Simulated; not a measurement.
# Nd2As2, PBE: a self-consistent calculation at fixed positions

Program: an electronic-structure code (development build), plane waves with its own PAW datasets. The cell is disordered. It was generated, and needn't be a real material.

## Input

Lengths are in Å, energies in eV and positions fractional. Keys for the starting density, mixing and convergence are left out.

```yaml
crystal:
  lattice:
    - [4.917152, 0.042908, 0.109824]
    - [0.690855, 4.858354, 0.266532]
    - [0.046993, -0.988775, 4.456178]
  atoms:
    - { symbol: Nd, position: [0.330455, 0.029665, 0.329063] }
    - { symbol: Nd, position: [0.785069, 0.442539, 0.127754] }
    - { symbol: As, position: [0.895218, 0.848091, 0.6773] }
    - { symbol: As, position: [0.284296, 0.51676, 0.801637] }
kpoints:
  mp_grid: { grid: [4, 4, 4], shift: [0.0, 0.5, 0.5] }
magnetization:
  spin_polarized: false
scf:
  occupations: { method: fermi_dirac }
  lower_state_search: "off"
hamiltonian:
  pseudopotentials: { kind: paw }
  xc: pbe
basis:
  ecutwfc: 420
```

## Result

- Free energy: -24374.0158 eV per cell, -6093.5040 eV per atom (its zero depends on the PAW datasets)
- Energy extrapolated to zero smearing: -24373.4292 eV per cell
- Valence electrons: 58
- k-points at the start of the run: 32
- Spin: not polarised

Electrons near each atom are the smooth valence density's integral over a sphere (radii in Å: Nd 1.40, As 1.40). The spheres may overlap, only waves up to 11 Å⁻¹ are summed, and the values aren't ionic charges.

| Atom | Electrons |
|---|---|
| Nd 1 | 11.57 |
| Nd 2 | 11.61 |
| As 3 | 14.07 |
| As 4 | 14.14 |

Long-wave Fourier components of the smooth valence density, as its integral over the cell times exp(-iG·r), in electrons:

| h k l | d, Å | Re | Im |
|---|---|---|---|
| 1 0 0 | 4.855 | 4.66 | -3.61 |
| 0 1 0 | 4.791 | -4.82 | 6.25 |
| 0 0 1 | 4.499 | 0.59 | 7.52 |
| 1 1 0 | 3.715 | -0.99 | 7.68 |
| 0 1 -1 | 3.591 | -2.84 | 1.36 |
| 1 0 1 | 3.396 | 1.89 | 9.46 |
| 1 0 -1 | 3.212 | -5.16 | -5.53 |
| 1 -1 0 | 3.170 | 5.28 | -5.05 |
| 0 1 1 | 3.037 | -24.4 | -9.89 |
| 1 1 -1 | 2.994 | 30.9 | -9.13 |
| 1 -1 1 | 2.791 | -20.2 | 16.9 |
| 1 1 1 | 2.750 | -21.6 | 1.95 |
| 1 -1 -1 | 2.429 | 8.22 | -8.19 |
| 2 0 0 | 2.428 | -12.5 | 18.0 |

This state isn't known to be the ground state.
